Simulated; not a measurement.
# Na2C4Ag2N4, PBE: a self-consistent calculation at fixed positions

Program: an electronic-structure code (development build), plane waves with its own PAW datasets. The cell is a slab in vacuum. It was generated, and needn't be a real material.

## Input

Lengths are in Å, energies in eV and positions fractional. Keys for the starting density, mixing and convergence are left out.

```yaml
crystal:
  lattice:
    - [17.011906, 0.0, 0.0]
    - [-0.37537, -3.790004, 0.0]
    - [0.0, 0.0, 19.92503596]
  atoms:
    - { symbol: Na, position: [0.754858, 0.8687, 0.44538466] }
    - { symbol: Na, position: [0.269508, 0.72037, 0.53345937] }
    - { symbol: C, position: [0.111746, 0.70472, 0.45516875] }
    - { symbol: C, position: [0.391244, 0.35596, 0.43930136] }
    - { symbol: C, position: [0.909878, 0.877242, 0.5302569] }
    - { symbol: C, position: [0.629634, 0.259089, 0.53665695] }
    - { symbol: Ag, position: [0.531757, 0.043867, 0.57340102] }
    - { symbol: Ag, position: [0.00911, 0.806089, 0.48958975] }
    - { symbol: "N", position: [0.174318, 0.662947, 0.42659898] }
    - { symbol: "N", position: [0.333421, 0.26161, 0.46195475] }
    - { symbol: "N", position: [0.846914, 0.931649, 0.54878202] }
    - { symbol: "N", position: [0.690158, 0.359595, 0.51835982] }
kpoints:
  mp_grid: { grid: [1, 5, 1], shift: [0.0, 0.5, 0.0] }
magnetization:
  spin_polarized: false
scf:
  occupations: { method: fermi_dirac, width: 0.0349 }
  lower_state_search: "off"
hamiltonian:
  pseudopotentials: { kind: paw }
  xc: pbe
efield:
  axis: 3
  dipole_correction: true
basis:
  ecutwfc: 420
```

## Result

- Free energy: -20686.4068 eV per cell, -1723.8672 eV per atom (its zero depends on the PAW datasets)
- Energy extrapolated to zero smearing: -20686.4017 eV per cell
- Valence electrons: 92
- k-points at the start of the run: 3
- Spin: not polarised

Electrons near each atom are the smooth valence density's integral over a sphere (radii in Å: Na 1.40, C 1.06, Ag 1.40, N 1.02). The spheres may overlap, only waves up to 11 Å⁻¹ are summed, and the values aren't ionic charges.

| Atom | Electrons |
|---|---|
| Na 1 | 8.12 |
| Na 2 | 8.13 |
| C 3 | 4.45 |
| C 4 | 4.67 |
| C 5 | 4.69 |
| C 6 | 4.84 |
| Ag 7 | 18.05 |
| Ag 8 | 18.45 |
| N 9 | 5.07 |
| N 10 | 5.43 |
| N 11 | 5.25 |
| N 12 | 5.38 |

Long-wave Fourier components of the smooth valence density, as its integral over the cell times exp(-iG·r), in electrons:

| h k l | d, Å | Re | Im |
|---|---|---|---|
| 0 0 1 | 19.925 | -86.8 | 3.62 |
| 1 0 0 | 16.929 | 1.06 | 2.47 |
| 1 0 1 | 12.901 | -7.60 | -11.2 |
| 1 0 -1 | 12.901 | 2.20 | 6.52 |
| 0 0 2 | 9.963 | 72.5 | -6.22 |
| 1 0 2 | 8.586 | 15.6 | 17.4 |
| 1 0 -2 | 8.586 | -1.42 | -13.7 |
| 2 0 0 | 8.464 | 10.2 | -5.18 |
| 2 0 1 | 7.791 | -7.84 | 12.2 |
| 2 0 -1 | 7.791 | -10.8 | -3.30 |
| 0 0 3 | 6.642 | -52.5 | 7.15 |
| 2 0 2 | 6.451 | 4.40 | -15.8 |
| 2 0 -2 | 6.451 | 9.47 | 10.7 |
| 1 0 3 | 6.183 | -22.8 | -19.8 |

This state isn't known to be the ground state.
